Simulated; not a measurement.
# Sr2FeCl, r2SCAN: a self-consistent calculation at fixed positions

Program: an electronic-structure code (development build), plane waves with its own PAW datasets. The cell is a known structure type with other elements put in, then strained and with its atoms displaced. It was generated, and needn't be a real material.

## Input

Lengths are in Å, energies in eV and positions fractional. Keys for the starting density, mixing and convergence are left out.

```yaml
crystal:
  lattice:
    - [3.820459, 0.008395, 0.054758]
    - [-1.902959, 3.382553, 0.006187]
    - [0.096516, -2.186084, 7.170771]
  atoms:
    - { symbol: Sr, position: [0.225174, 0.492789, 0.717266] }
    - { symbol: Sr, position: [0.793807, 0.533563, 0.326544] }
    - { symbol: Fe, position: [0.487494, 0.995525, 0.507873] }
    - { symbol: Cl, position: [0.966728, 0.020959, 0.000839] }
kpoints:
  mp_grid: { grid: [5, 6, 3], shift: [0.5, 0.0, 0.5] }
magnetization:
  spin_polarized: false
scf:
  occupations: { method: fermi_dirac }
  lower_state_search: "off"
hamiltonian:
  pseudopotentials: { kind: paw }
  xc: r2scan
basis:
  ecutwfc: 500
```

## Result

- Free energy: -12678.7285 eV per cell, -3169.6821 eV per atom (its zero depends on the PAW datasets)
- Energy extrapolated to zero smearing: -12678.6204 eV per cell
- Valence electrons: 43
- k-points at the start of the run: 46
- Spin: not polarised

Electrons near each atom are the smooth valence density's integral over a sphere (radii in Å: Sr 1.40, Fe 1.40, Cl 1.28). The spheres may overlap, only waves up to 11 Å⁻¹ are summed, and the values aren't ionic charges.

| Atom | Electrons |
|---|---|
| Sr 1 | 8.29 |
| Sr 2 | 8.36 |
| Fe 3 | 15.91 |
| Cl 4 | 6.27 |

Long-wave Fourier components of the smooth valence density, as its integral over the cell times exp(-iG·r), in electrons:

| h k l | d, Å | Re | Im |
|---|---|---|---|
| 0 0 1 | 7.190 | -14.6 | 1.51 |
| 0 0 2 | 3.595 | 8.73 | 1.05 |
| 0 1 -1 | 3.335 | -5.97 | -1.32 |
| 1 0 0 | 3.311 | -6.02 | -0.27 |
| 1 -1 0 | 3.275 | -9.30 | 0.72 |
| 0 1 0 | 3.249 | 5.94 | 0.64 |
| 1 -1 1 | 3.188 | 6.60 | 2.33 |
| 1 0 -1 | 3.153 | 5.76 | 1.56 |
| 1 0 1 | 2.880 | 21.9 | -0.43 |
| 0 1 -2 | 2.842 | 21.6 | 2.42 |
| 1 -1 -1 | 2.809 | 22.3 | 3.52 |
| 0 1 1 | 2.690 | -4.31 | -0.95 |
| 1 -1 2 | 2.651 | -2.64 | 0.10 |
| 1 0 -2 | 2.594 | -4.34 | -0.51 |

This state isn't known to be the ground state.
